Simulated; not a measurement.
# Zn6As4, PBE: a self-consistent calculation at fixed positions

Program: an electronic-structure code (development build), plane waves with its own PAW datasets. The cell is a known structure type with other elements put in, then strained and with its atoms displaced. It was generated, and needn't be a real material.

## Input

Lengths are in Å, energies in eV and positions fractional. Keys for the starting density, mixing and convergence are left out.

```yaml
crystal:
  lattice:
    - [5.837083, -0.000835, -0.010268]
    - [-0.000835, 5.826675, -0.004894]
    - [-0.010268, -0.004894, 5.827617]
  atoms:
    - { symbol: Zn, position: [0.005227, 0.492505, 0.506217] }
    - { symbol: Zn, position: [0.996974, 0.521713, 0.007712] }
    - { symbol: Zn, position: [0.510045, 0.014951, 0.515825] }
    - { symbol: Zn, position: [0.995032, 0.003276, 0.493239] }
    - { symbol: Zn, position: [0.50322, 0.000902, 0.00371] }
    - { symbol: Zn, position: [0.488922, 0.495293, 0.989965] }
    - { symbol: As, position: [0.239618, 0.245975, 0.243725] }
    - { symbol: As, position: [0.251448, 0.740365, 0.736512] }
    - { symbol: As, position: [0.742317, 0.748826, 0.253] }
    - { symbol: As, position: [0.743379, 0.242398, 0.755058] }
kpoints:
  mp_grid: { grid: [3, 3, 3], shift: [0.5, 0.5, 0.0] }
magnetization:
  spin_polarized: false
scf:
  occupations: { method: fermi_dirac, width: 0.045 }
  lower_state_search: "off"
hamiltonian:
  pseudopotentials: { kind: paw }
  xc: pbe
basis:
  ecutwfc: 420
```

## Result

- Free energy: -39338.3408 eV per cell, -3933.8341 eV per atom (its zero depends on the PAW datasets)
- Energy extrapolated to zero smearing: -39338.3344 eV per cell
- Valence electrons: 132
- k-points at the start of the run: 14
- Spin: not polarised

Electrons near each atom are the smooth valence density's integral over a sphere (radii in Å: Zn 1.40, As 1.40). The spheres may overlap, only waves up to 11 Å⁻¹ are summed, and the values aren't ionic charges.

| Atom | Electrons |
|---|---|
| Zn 1 | 11.35 |
| Zn 2 | 11.32 |
| Zn 3 | 11.38 |
| Zn 4 | 11.35 |
| Zn 5 | 11.36 |
| Zn 6 | 11.34 |
| As 7 | 14.29 |
| As 8 | 14.30 |
| As 9 | 14.30 |
| As 10 | 14.33 |

Long-wave Fourier components of the smooth valence density, as its integral over the cell times exp(-iG·r), in electrons:

| h k l | d, Å | Re | Im |
|---|---|---|---|
| 1 0 0 | 5.837 | -0.41 | 0.33 |
| 0 0 1 | 5.828 | -0.40 | 0.88 |
| 0 1 0 | 5.827 | 0.14 | -0.65 |
| 1 0 -1 | 4.131 | -19.2 | 2.47 |
| 1 -1 0 | 4.124 | -19.1 | 1.88 |
| 0 1 -1 | 4.124 | -19.1 | 1.02 |
| 1 1 0 | 4.123 | -19.0 | 3.81 |
| 0 1 1 | 4.117 | -18.6 | -0.09 |
| 1 0 1 | 4.117 | -19.1 | -2.85 |
| 1 1 -1 | 3.372 | 2.32 | -42.0 |
| 1 -1 -1 | 3.369 | 0.83 | 41.8 |
| 1 -1 1 | 3.365 | 0.82 | -45.4 |
| 1 1 1 | 3.360 | -4.17 | 43.4 |
| 2 0 0 | 2.918 | 10.1 | -2.86 |

This state isn't known to be the ground state.
